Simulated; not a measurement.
# In4La2As4, a composed functional: a self-consistent calculation at fixed positions

Program: an electronic-structure code (development build), plane waves with its own PAW datasets. The cell is a known structure type with other elements put in, then strained and with its atoms displaced. It was generated, and needn't be a real material.

## Input

Lengths are in Å, energies in eV and positions fractional. Keys for the starting density, mixing and convergence are left out.

```yaml
crystal:
  lattice:
    - [2.182539, 3.80359, -0.060572]
    - [-2.181078, 3.802746, -0.068636]
    - [0.034585, -0.31997, 18.582853]
  atoms:
    - { symbol: In, position: [0.288962, 0.285413, 0.183564] }
    - { symbol: In, position: [0.672245, 0.595196, 0.683381] }
    - { symbol: In, position: [0.335492, 0.340145, 0.313265] }
    - { symbol: In, position: [0.667832, 0.654947, 0.819503] }
    - { symbol: La, position: [0.918755, 0.013606, 0.001279] }
    - { symbol: La, position: [0.886928, 0.993417, 0.48653] }
    - { symbol: As, position: [0.297377, 0.317542, 0.598419] }
    - { symbol: As, position: [0.689107, 0.670552, 0.102817] }
    - { symbol: As, position: [0.432494, 0.262676, 0.901972] }
    - { symbol: As, position: [0.698804, 0.604056, 0.384732] }
kpoints:
  mp_grid: { grid: [5, 5, 1], shift: [0.5, 0.5, 0.5] }
magnetization:
  spin_polarized: false
scf:
  occupations: { method: cold, width: 0.0157 }
  lower_state_search: "off"
hamiltonian:
  pseudopotentials: { kind: paw }
  xc: { exchange: pbe, correlation: vwn5 }
basis:
  ecutwfc: 420
```

## Result

- Free energy: -54825.5542 eV per cell, -5482.5554 eV per atom (its zero depends on the PAW datasets)
- Energy extrapolated to zero smearing: -54825.5543 eV per cell
- Valence electrons: 134
- k-points at the start of the run: 13
- Spin: not polarised

Electrons near each atom are the smooth valence density's integral over a sphere (radii in Å: In 1.40, La 1.40, As 1.40). The spheres may overlap, only waves up to 11 Å⁻¹ are summed, and the values aren't ionic charges.

| Atom | Electrons |
|---|---|
| In 1 | 11.54 |
| In 2 | 11.47 |
| In 3 | 11.58 |
| In 4 | 11.51 |
| La 5 | 8.31 |
| La 6 | 8.20 |
| As 7 | 14.01 |
| As 8 | 14.13 |
| As 9 | 14.21 |
| As 10 | 14.16 |

Long-wave Fourier components of the smooth valence density, as its integral over the cell times exp(-iG·r), in electrons:

| h k l | d, Å | Re | Im |
|---|---|---|---|
| 0 0 1 | 18.575 | 1.24 | -2.76 |
| 0 0 2 | 9.287 | 1.88 | 1.84 |
| 0 0 3 | 6.191 | 2.79 | 1.29 |
| 0 0 4 | 4.644 | -33.3 | -1.40 |
| 1 1 0 | 3.801 | -31.8 | -0.08 |
| 1 0 0 | 3.785 | -28.4 | 11.7 |
| 0 1 0 | 3.784 | -28.7 | -9.02 |
| 1 1 -1 | 3.750 | -4.53 | -4.72 |
| 0 1 -1 | 3.722 | 10.2 | 1.24 |
| 1 0 -1 | 3.719 | 0.92 | 9.23 |
| 0 0 5 | 3.715 | -1.61 | 3.57 |
| 1 1 1 | 3.700 | 2.42 | 6.84 |
| 1 0 1 | 3.699 | -11.1 | -0.86 |
| 0 1 1 | 3.693 | 4.81 | 2.26 |

This state isn't known to be the ground state.
